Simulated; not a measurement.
# Zr8Au4, a composed functional: a self-consistent calculation at fixed positions

Program: an electronic-structure code (development build), plane waves with its own PAW datasets. The cell is a known structure type with other elements put in, at an estimated volume. It was generated, and needn't be a real material.

## Input

Lengths are in Å, energies in eV and positions fractional. Keys for the starting density, mixing and convergence are left out.

```yaml
crystal:
  lattice:
    - [7.152291, 0.0, 0.0]
    - [0.0, 4.186215, 0.0]
    - [0.0, 0.0, 8.618841]
  atoms:
    - { symbol: Zr, position: [0.845, 0.25, 0.074] }
    - { symbol: Zr, position: [0.655, 0.75, 0.574] }
    - { symbol: Zr, position: [0.345, 0.25, 0.426] }
    - { symbol: Zr, position: [0.155, 0.75, 0.926] }
    - { symbol: Zr, position: [0.978, 0.25, 0.676] }
    - { symbol: Zr, position: [0.522, 0.75, 0.176] }
    - { symbol: Zr, position: [0.478, 0.25, 0.824] }
    - { symbol: Zr, position: [0.022, 0.75, 0.324] }
    - { symbol: Au, position: [0.245, 0.25, 0.107] }
    - { symbol: Au, position: [0.255, 0.75, 0.607] }
    - { symbol: Au, position: [0.745, 0.25, 0.393] }
    - { symbol: Au, position: [0.755, 0.75, 0.893] }
kpoints:
  mp_grid: { grid: [3, 4, 2], shift: [0.5, 0.0, 0.0] }
magnetization:
  spin_polarized: false
scf:
  occupations: { method: fermi_dirac }
  lower_state_search: "off"
hamiltonian:
  pseudopotentials: { kind: paw }
  xc: { exchange: b88, correlation: pbe }
basis:
  ecutwfc: 420
```

## Result

- Free energy: -86350.8031 eV per cell, -7195.9003 eV per atom (its zero depends on the PAW datasets)
- Energy extrapolated to zero smearing: -86350.5248 eV per cell
- Valence electrons: 172
- k-points at the start of the run: 12
- Spin: not polarised

Electrons near each atom are the smooth valence density's integral over a sphere (radii in Å: Zr 1.40, Au 1.40). The spheres may overlap, only waves up to 11 Å⁻¹ are summed, and the values aren't ionic charges.

| Atom | Electrons |
|---|---|
| Zr 1 | 10.11 |
| Zr 2 | 10.11 |
| Zr 3 | 10.11 |
| Zr 4 | 10.11 |
| Zr 5 | 9.90 |
| Zr 6 | 9.90 |
| Zr 7 | 9.90 |
| Zr 8 | 9.90 |
| Au 9 | 18.11 |
| Au 10 | 18.11 |
| Au 11 | 18.11 |
| Au 12 | 18.11 |

Long-wave Fourier components of the smooth valence density, as the integral over the cell of the density times exp(-iG·r), in electrons:

| h k l | d, Å | Re | Im |
|---|---|---|---|
| 1 0 1 | 5.504 | 3.84 | 0.00 |
| 1 0 -1 | 5.504 | 3.84 | 0.00 |
| 0 0 2 | 4.309 | 13.4 | 0.00 |
| 0 1 1 | 3.765 | -21.2 | 0.00 |
| 0 1 -1 | 3.765 | 21.2 | 0.00 |
| 1 0 2 | 3.691 | -30.6 | 0.00 |
| 1 0 -2 | 3.691 | 30.6 | 0.00 |
| 2 0 0 | 3.576 | -36.7 | 0.00 |
| 1 1 1 | 3.332 | -21.9 | 0.00 |
| 1 1 -1 | 3.332 | -21.9 | 0.00 |
| 1 -1 1 | 3.332 | 21.9 | 0.00 |
| 1 -1 -1 | 3.332 | 21.9 | 0.00 |
| 2 0 1 | 3.303 | 2.63 | 0.00 |
| 2 0 -1 | 3.303 | -2.63 | 0.00 |

This state isn't known to be the ground state.
